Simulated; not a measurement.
# B4Pd2Tb4, LDA: a self-consistent calculation at fixed positions

Program: an electronic-structure code (development build), plane waves with its own PAW datasets. The cell is a known structure type with other elements put in, at an estimated volume. It was generated, and needn't be a real material.

## Input

Lengths are in Å, energies in eV and positions fractional. Keys for the starting density, mixing and convergence are left out.

```yaml
crystal:
  lattice:
    - [0.0, 3.99593, 0.0]
    - [5.041334, -1.997965, 0.0]
    - [-0.506084, 1.997965, -8.37658]
  atoms:
    - { symbol: B, position: [0.1442, 0.2288, 0.9404] }
    - { symbol: B, position: [0.8558, 0.7712, 0.0596] }
    - { symbol: Pd, position: [0.7728, 0.4146, 0.869] }
    - { symbol: Pd, position: [0.2272, 0.5854, 0.131] }
    - { symbol: Tb, position: [0.3138, 0.242, 0.6144] }
    - { symbol: Tb, position: [0.6862, 0.758, 0.3856] }
    - { symbol: Tb, position: [0.5027, 0.8313, 0.8259] }
    - { symbol: Tb, position: [0.4973, 0.1687, 0.1741] }
    - { symbol: B, position: [0.0056, 0.639, 0.6278] }
    - { symbol: B, position: [0.9944, 0.361, 0.3722] }
kpoints:
  mp_grid: { grid: [5, 4, 2], shift: [0.5, 0.5, 0.0] }
magnetization:
  spin_polarized: false
scf:
  occupations: { method: fermi_dirac, width: 0.0176 }
  lower_state_search: "off"
hamiltonian:
  pseudopotentials: { kind: paw }
  xc: lda
basis:
  ecutwfc: 420
```

## Result

- Free energy: -53204.2063 eV per cell, -5320.4206 eV per atom (its zero depends on the PAW datasets)
- Energy extrapolated to zero smearing: -53204.1044 eV per cell
- Valence electrons: 124
- k-points at the start of the run: 20
- Spin: not polarised

Electrons near each atom are the smooth valence density's integral over a sphere (radii in Å: B 1.15, Pd 1.40, Tb 1.40). The spheres may overlap, only waves up to 11 Å⁻¹ are summed, and the values aren't ionic charges.

| Atom | Electrons |
|---|---|
| B 1 | 2.53 |
| B 2 | 2.53 |
| Pd 3 | 17.56 |
| Pd 4 | 17.56 |
| Tb 5 | 16.93 |
| Tb 6 | 16.93 |
| Tb 7 | 17.01 |
| Tb 8 | 17.01 |
| B 9 | 2.44 |
| B 10 | 2.44 |

Long-wave Fourier components of the smooth valence density, as its integral over the cell times exp(-iG·r), in electrons:

| h k l | d, Å | Re | Im |
|---|---|---|---|
| 0 0 1 | 8.377 | 14.0 | 0.00 |
| 0 1 0 | 5.032 | -11.9 | 0.00 |
| 0 1 -1 | 4.433 | -15.6 | 0.00 |
| 0 1 1 | 4.203 | -2.37 | 0.00 |
| 0 0 2 | 4.188 | -12.3 | 0.00 |
| 1 0 0 | 3.643 | -27.4 | 0.00 |
| 1 -1 1 | 3.643 | -27.4 | 0.00 |
| 1 0 1 | 3.609 | -4.66 | 0.00 |
| 1 -1 0 | 3.609 | -4.66 | 0.00 |
| 0 1 -2 | 3.319 | 20.3 | 0.00 |
| 0 1 2 | 3.128 | -29.1 | 0.00 |
| 1 0 -1 | 3.125 | 0.24 | 0.00 |
| 1 -1 2 | 3.125 | 0.24 | 0.00 |
| 1 0 2 | 3.061 | -30.6 | 0.00 |

This state isn't known to be the ground state.
